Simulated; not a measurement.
# O2PdCr, B3LYP: a self-consistent calculation at fixed positions

Program: an electronic-structure code (development build), plane waves with its own PAW datasets. The cell is a crystal's, with a point defect. It was generated, and needn't be a real material.

## Input

Lengths are in Å, energies in eV and positions fractional. Keys for the starting density, mixing and convergence are left out.

```yaml
crystal:
  lattice:
    - [2.901962, 0.065206, -0.036967]
    - [-1.394511, 2.518072, 0.107596]
    - [-0.098945, -1.529823, 5.046935]
  atoms:
    - { symbol: O, position: [0.260222, 0.521552, 0.765165], spin: 0.0 }
    - { symbol: O, position: [0.747709, 0.461786, 0.29797], spin: 0.0 }
    - { symbol: Pd, position: [0.016731, 0.980774, 0.995299], spin: 1.0 }
    - { symbol: Cr, position: [0.499512, 0.994025, 0.486942], spin: 3.0 }
kpoints:
  mp_grid: { grid: [7, 7, 4], shift: [0, 0, 0] }
magnetization:
  spin_polarized: true
scf:
  occupations: { method: fermi_dirac, width: 0.1397 }
hamiltonian:
  pseudopotentials: { kind: paw }
  xc: b3lyp
basis:
  ecutwfc: 420
```

## Result

- Free energy: -11504.0208 eV per cell, -2876.0052 eV per atom (its zero depends on the PAW datasets)
- Energy extrapolated to zero smearing: -11504.0060 eV per cell
- Valence electrons: 44
- k-points at the start of the run: 99
- Spin: collinear
- Total spin moment of the cell: about 2.0 μB

Electrons near each atom are the smooth valence density's integral over a sphere (radii in Å: O 0.95, Pd 1.40, Cr 1.40). The spheres may overlap, only waves up to 11 Å⁻¹ are summed, and the values aren't ionic charges. The spin moments are the program's own, from other spheres that don't overlap.

| Atom | Electrons | Spin moment, μB |
|---|---|---|
| O 1 | 5.83 | -0.24 |
| O 2 | 5.90 | -0.08 |
| Pd 3 | 17.67 | -0.91 |
| Cr 4 | 14.16 | 2.52 |

Long-wave Fourier components of the smooth valence density, as its integral over the cell times exp(-iG·r), in electrons:

| h k l | d, Å | Re | Im |
|---|---|---|---|
| 0 0 1 | 5.096 | 2.32 | -0.30 |
| 0 0 2 | 2.548 | 11.2 | 4.99 |
| 1 0 0 | 2.539 | 1.33 | -1.05 |
| 0 1 -1 | 2.482 | 3.79 | 1.80 |
| 0 1 0 | 2.466 | 10.3 | 1.07 |
| 1 -1 0 | 2.461 | 0.22 | -1.83 |
| 1 0 -1 | 2.428 | 10.1 | -3.25 |
| 1 -1 1 | 2.313 | 9.88 | 0.52 |
| 1 0 1 | 2.144 | 21.9 | -1.49 |
| 1 -1 -1 | 2.131 | 21.7 | -2.12 |
| 0 1 -2 | 2.053 | 19.9 | 2.16 |
| 0 1 1 | 2.026 | 0.33 | 0.42 |
| 1 0 -2 | 1.957 | 2.09 | 0.40 |
| 1 -1 2 | 1.871 | 2.23 | -2.82 |

This state isn't known to be the ground state. A hybrid can settle in a wrong state on a partly filled d or f shell, so these values are doubtful.
